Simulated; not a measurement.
# Mg2Dy4Si4, PBE: a self-consistent calculation at fixed positions

Program: an electronic-structure code (development build), plane waves with its own PAW datasets. The cell is a slab in vacuum. It was generated, and needn't be a real material.

## Input

Lengths are in Å, energies in eV and positions fractional. Keys for the starting density, mixing and convergence are left out.

```yaml
crystal:
  lattice:
    - [8.228577, 0.0, 0.0]
    - [1.830552, 8.26451, 0.0]
    - [0.0, 0.0, 10.5244]
  atoms:
    - { symbol: Mg, position: [0.826364, 0.826554, 0.251522] }
    - { symbol: Mg, position: [0.330801, 0.317899, 0.247117] }
    - { symbol: Dy, position: [0.132994, 0.641338, 0.070177] }
    - { symbol: Dy, position: [0.130972, 0.009782, 0.247842] }
    - { symbol: Dy, position: [0.725587, 0.224521, 0.157856] }
    - { symbol: Dy, position: [0.481815, 0.644725, 0.259198] }
    - { symbol: Si, position: [0.36163, 0.850841, 0.038417] }
    - { symbol: Si, position: [0.02991, 0.293025, 0.109647] }
    - { symbol: Si, position: [0.487689, 0.992642, 0.182172] }
    - { symbol: Si, position: [0.825256, 0.552209, 0.108715] }
kpoints:
  mp_grid: { grid: [3, 2, 1], shift: [0.5, 0.0, 0.0] }
magnetization:
  spin_polarized: false
scf:
  occupations: { method: fermi_dirac }
  lower_state_search: "off"
hamiltonian:
  pseudopotentials: { kind: paw }
  xc: pbe
basis:
  ecutwfc: 420
```

## Result

- Free energy: -48793.7092 eV per cell, -4879.3709 eV per atom (its zero depends on the PAW datasets)
- Energy extrapolated to zero smearing: -48792.0872 eV per cell
- Valence electrons: 116
- k-points at the start of the run: 4
- Spin: not polarised

Electrons near each atom are the smooth valence density's integral over a sphere (radii in Å: Mg 1.40, Dy 1.40, Si 1.40). The spheres may overlap, only waves up to 11 Å⁻¹ are summed, and the values aren't ionic charges.

| Atom | Electrons |
|---|---|
| Mg 1 | 8.86 |
| Mg 2 | 8.85 |
| Dy 3 | 17.89 |
| Dy 4 | 17.92 |
| Dy 5 | 17.88 |
| Dy 6 | 17.86 |
| Si 7 | 3.16 |
| Si 8 | 3.21 |
| Si 9 | 3.24 |
| Si 10 | 3.14 |

Long-wave Fourier components of the smooth valence density, as its integral over the cell times exp(-iG·r), in electrons:

| h k l | d, Å | Re | Im |
|---|---|---|---|
| 0 0 1 | 10.524 | 37.9 | -90.1 |
| 0 1 0 | 8.264 | 0.19 | 10.0 |
| 1 0 0 | 8.034 | 2.84 | -11.4 |
| 1 1 0 | 6.507 | 26.2 | 2.67 |
| 0 1 1 | 6.500 | -4.17 | -2.78 |
| 0 1 -1 | 6.500 | -10.9 | 8.51 |
| 1 0 1 | 6.386 | 5.14 | -0.08 |
| 1 0 -1 | 6.386 | 15.7 | -6.62 |
| 1 1 1 | 5.534 | 4.45 | -10.7 |
| 1 1 -1 | 5.534 | 10.7 | 34.2 |
| 0 0 2 | 5.262 | -45.4 | -36.1 |
| 1 -1 0 | 5.224 | -1.43 | 1.37 |
| 1 -1 1 | 4.679 | -25.2 | -14.5 |
| 1 -1 -1 | 4.679 | -28.5 | 11.5 |

This state isn't known to be the ground state.
